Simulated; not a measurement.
# Ca2IP, PBE0: a self-consistent calculation at fixed positions

Program: an electronic-structure code (development build), plane waves with its own PAW datasets. The cell is strained, with displaced atoms. It was generated, and needn't be a real material.

## Input

Lengths are in Å, energies in eV and positions fractional. Keys for the starting density, mixing and convergence are left out.

```yaml
crystal:
  lattice:
    - [4.281489, 0.020989, 0.001149]
    - [-2.122567, 3.649547, -0.012913]
    - [-2.132714, 1.185068, 7.259434]
  atoms:
    - { symbol: Ca, position: [0.232402, 0.75253, 0.694621] }
    - { symbol: Ca, position: [0.792302, 0.220007, 0.306422] }
    - { symbol: I, position: [0.998044, 0.996962, 0.98857] }
    - { symbol: P, position: [0.482184, 0.482719, 0.495814] }
kpoints:
  mp_grid: { grid: [3, 3, 2], shift: [0, 0, 0] }
magnetization:
  spin_polarized: false
scf:
  occupations: { method: cold, width: 0.0849 }
hamiltonian:
  pseudopotentials: { kind: paw }
  xc: pbe0
basis:
  ecutwfc: 420
```

## Result

The hybrid ran on the mesh above. Its free energy and density were then corrected to a 5×5×3 mesh, by adding the change that a PBE run showed between the two meshes.

- Free energy: -11914.7791 eV per cell, -2978.6948 eV per atom (its zero depends on the PAW datasets)
- Valence electrons: 42
- k-points at the start of the run: 10
- Spin: not polarised

Electrons near each atom are the smooth valence density's integral over a sphere (radii in Å: Ca 1.40, I 1.40, P 1.39). The spheres may overlap, only waves up to 11 Å⁻¹ are summed, and the values aren't ionic charges.

| Atom | Electrons |
|---|---|
| Ca 1 | 8.43 |
| Ca 2 | 8.44 |
| I 3 | 15.19 |
| P 4 | 4.60 |

Long-wave Fourier components of the smooth valence density, as the integral over the cell of the density times exp(-iG·r), in electrons:

| h k l | d, Å | Re | Im |
|---|---|---|---|
| 0 0 1 | 7.264 | 4.78 | 1.01 |
| 1 0 0 | 3.657 | 11.5 | -0.38 |
| 0 0 2 | 3.632 | 4.53 | 1.90 |
| 1 -1 -1 | 3.626 | 9.75 | -0.99 |
| 0 1 0 | 3.613 | 10.3 | 0.05 |
| 1 0 -1 | 3.517 | 1.65 | 0.47 |
| 1 -1 0 | 3.490 | 2.13 | 1.91 |
| 0 1 1 | 3.462 | 1.76 | 0.37 |
| 1 0 1 | 3.063 | 21.9 | 0.37 |
| 0 1 -1 | 3.047 | 22.3 | 0.53 |
| 1 -1 -2 | 3.044 | 22.3 | -3.24 |
| 1 0 -2 | 2.830 | 13.2 | -1.73 |
| 1 -1 1 | 2.817 | 14.3 | -0.48 |
| 0 1 2 | 2.793 | 13.8 | 1.77 |

This state isn't known to be the ground state.
